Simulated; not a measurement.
# Ti4Sn2S6, a composed functional: a self-consistent calculation at fixed positions

Program: an electronic-structure code (development build), plane waves with its own PAW datasets. The cell is a known structure type with other elements put in, at an estimated volume. It was generated, and needn't be a real material.

## Input

Lengths are in Å, energies in eV and positions fractional. Keys for the starting density, mixing and convergence are left out.

```yaml
crystal:
  lattice:
    - [3.34325256, 5.78877356, 0.0]
    - [3.34325256, -5.78877356, 0.0]
    - [2.23426001, 0.0, -6.3040964]
  atoms:
    - { symbol: Ti, position: [0.09265, 0.92633, 0.96022] }
    - { symbol: Ti, position: [0.92633, 0.09265, 0.46022] }
    - { symbol: Ti, position: [0.76648, 0.26154, 0.96062] }
    - { symbol: Ti, position: [0.26154, 0.76648, 0.46062] }
    - { symbol: Sn, position: [0.43115, 0.60183, 0.95794] }
    - { symbol: Sn, position: [0.60183, 0.43115, 0.45794] }
    - { symbol: S, position: [0.82424, 0.00336, 0.85078] }
    - { symbol: S, position: [0.00336, 0.82424, 0.35078] }
    - { symbol: S, position: [0.65247, 0.11665, 0.32748] }
    - { symbol: S, position: [0.11665, 0.65247, 0.82748] }
    - { symbol: S, position: [0.45628, 0.27532, 0.86354] }
    - { symbol: S, position: [0.27532, 0.45628, 0.36354] }
kpoints:
  mp_grid: { grid: [3, 3, 3], shift: [0.0, 0.0, 0.0] }
magnetization:
  spin_polarized: false
scf:
  occupations: { method: fermi_dirac, width: 0.076 }
  lower_state_search: "off"
hamiltonian:
  pseudopotentials: { kind: paw }
  xc: { exchange: { b88: 0.78, rpw86: 0.22 }, correlation: pbe }
basis:
  ecutwfc: 420
```

## Result

- Free energy: -27588.2782 eV per cell, -2299.0232 eV per atom (its zero depends on the PAW datasets)
- Energy extrapolated to zero smearing: -27588.1392 eV per cell
- Valence electrons: 112
- k-points at the start of the run: 10
- Spin: not polarised

Electrons near each atom are the smooth valence density's integral over a sphere (radii in Å: Ti 1.40, Sn 1.40, S 1.32). The spheres may overlap, only waves up to 11 Å⁻¹ are summed, and the values aren't ionic charges.

| Atom | Electrons |
|---|---|
| Ti 1 | 11.26 |
| Ti 2 | 11.26 |
| Ti 3 | 11.33 |
| Ti 4 | 11.33 |
| Sn 5 | 12.34 |
| Sn 6 | 12.34 |
| S 7 | 5.71 |
| S 8 | 5.71 |
| S 9 | 5.68 |
| S 10 | 5.68 |
| S 11 | 5.65 |
| S 12 | 5.65 |

Long-wave Fourier components of the smooth valence density, as its integral over the cell times exp(-iG·r), in electrons:

| h k l | d, Å | Re | Im |
|---|---|---|---|
| 1 -1 0 | 5.789 | -0.20 | 0.00 |
| 0 1 0 | 5.535 | 0.41 | -0.15 |
| 1 0 0 | 5.535 | 0.41 | -0.15 |
| 0 1 1 | 4.940 | 0.34 | -0.43 |
| 1 0 1 | 4.940 | -0.34 | 0.43 |
| 1 -1 1 | 4.264 | 0.28 | 1.46 |
| 1 -1 -1 | 4.264 | -0.28 | 1.46 |
| 0 1 -1 | 3.661 | 1.50 | 0.42 |
| 1 0 -1 | 3.661 | -1.50 | -0.42 |
| 1 -2 0 | 3.291 | -1.64 | 1.13 |
| 2 -1 0 | 3.291 | -1.64 | -1.13 |
| 1 0 2 | 3.168 | -1.37 | 0.47 |
| 0 1 2 | 3.168 | -1.37 | 0.47 |
| 0 0 2 | 3.152 | 35.6 | 39.0 |

This state isn't known to be the ground state.
